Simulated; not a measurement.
# CH4, r2SCAN: a self-consistent calculation at fixed positions

Program: an electronic-structure code (development build), plane waves with its own PAW datasets. The system is an isolated atom, molecule or cluster in a periodic box.

## Input

Lengths are in Å, energies in eV and positions fractional. Keys for the starting density, mixing and convergence are left out.

```yaml
crystal:
  lattice:
    - [10.085228, 0.0, 0.0]
    - [0.0, 9.946182, 0.0]
    - [0.0, 0.0, 10.203616]
  atoms:
    - { symbol: C, position: [0.515679483, 0.459780807, 0.514880962] }
    - { symbol: H, position: [0.541286572, 0.426732482, 0.41596616] }
    - { symbol: H, position: [0.420849086, 0.437976242, 0.51827823] }
    - { symbol: H, position: [0.579150914, 0.445299727, 0.58403384] }
    - { symbol: H, position: [0.524388178, 0.573267518, 0.507504907] }
kpoints:
  mp_grid: { grid: [1, 1, 1], shift: [0.0, 0.0, 0.0] }
magnetization:
  spin_polarized: false
scf:
  occupations: { method: fixed }
  lower_state_search: "off"
hamiltonian:
  pseudopotentials: { kind: paw }
  xc: r2scan
basis:
  ecutwfc: 500
```

## Result

- Free energy: -315.8547 eV per cell, -63.1709 eV per atom (its zero depends on the PAW datasets)
- Valence electrons: 8
- k-points at the start of the run: 1
- Spin: not polarised

Electrons near each atom are the smooth valence density's integral over a sphere (radii in Å: C 1.06, H 0.66). The spheres may overlap, only waves up to 11 Å⁻¹ are summed, and the values aren't ionic charges.

| Atom | Electrons |
|---|---|
| C 1 | 4.83 |
| H 2 | 0.87 |
| H 3 | 1.02 |
| H 4 | 1.05 |
| H 5 | 0.83 |

Long-wave Fourier components of the smooth valence density, as its integral over the cell times exp(-iG·r), in electrons:

| h k l | d, Å | Re | Im |
|---|---|---|---|
| 0 0 1 | 10.204 | -7.40 | 0.52 |
| 1 0 0 | 10.085 | -7.39 | 0.77 |
| 0 1 0 | 9.946 | -7.21 | -1.64 |
| 1 0 1 | 7.173 | 6.78 | -1.11 |
| 1 0 -1 | 7.173 | 6.92 | -0.21 |
| 0 1 1 | 7.122 | 6.75 | 1.00 |
| 0 1 -1 | 7.122 | 6.61 | 1.97 |
| 1 1 0 | 7.082 | 6.79 | 0.80 |
| 1 -1 0 | 7.082 | 6.54 | -2.18 |
| 1 1 1 | 5.818 | -6.26 | -0.32 |
| 1 1 -1 | 5.818 | -6.30 | -1.18 |
| 1 -1 1 | 5.818 | -5.97 | 2.36 |
| 1 -1 -1 | 5.818 | -6.21 | 1.52 |
| 0 0 2 | 5.102 | 5.88 | -0.90 |

This state isn't known to be the ground state.
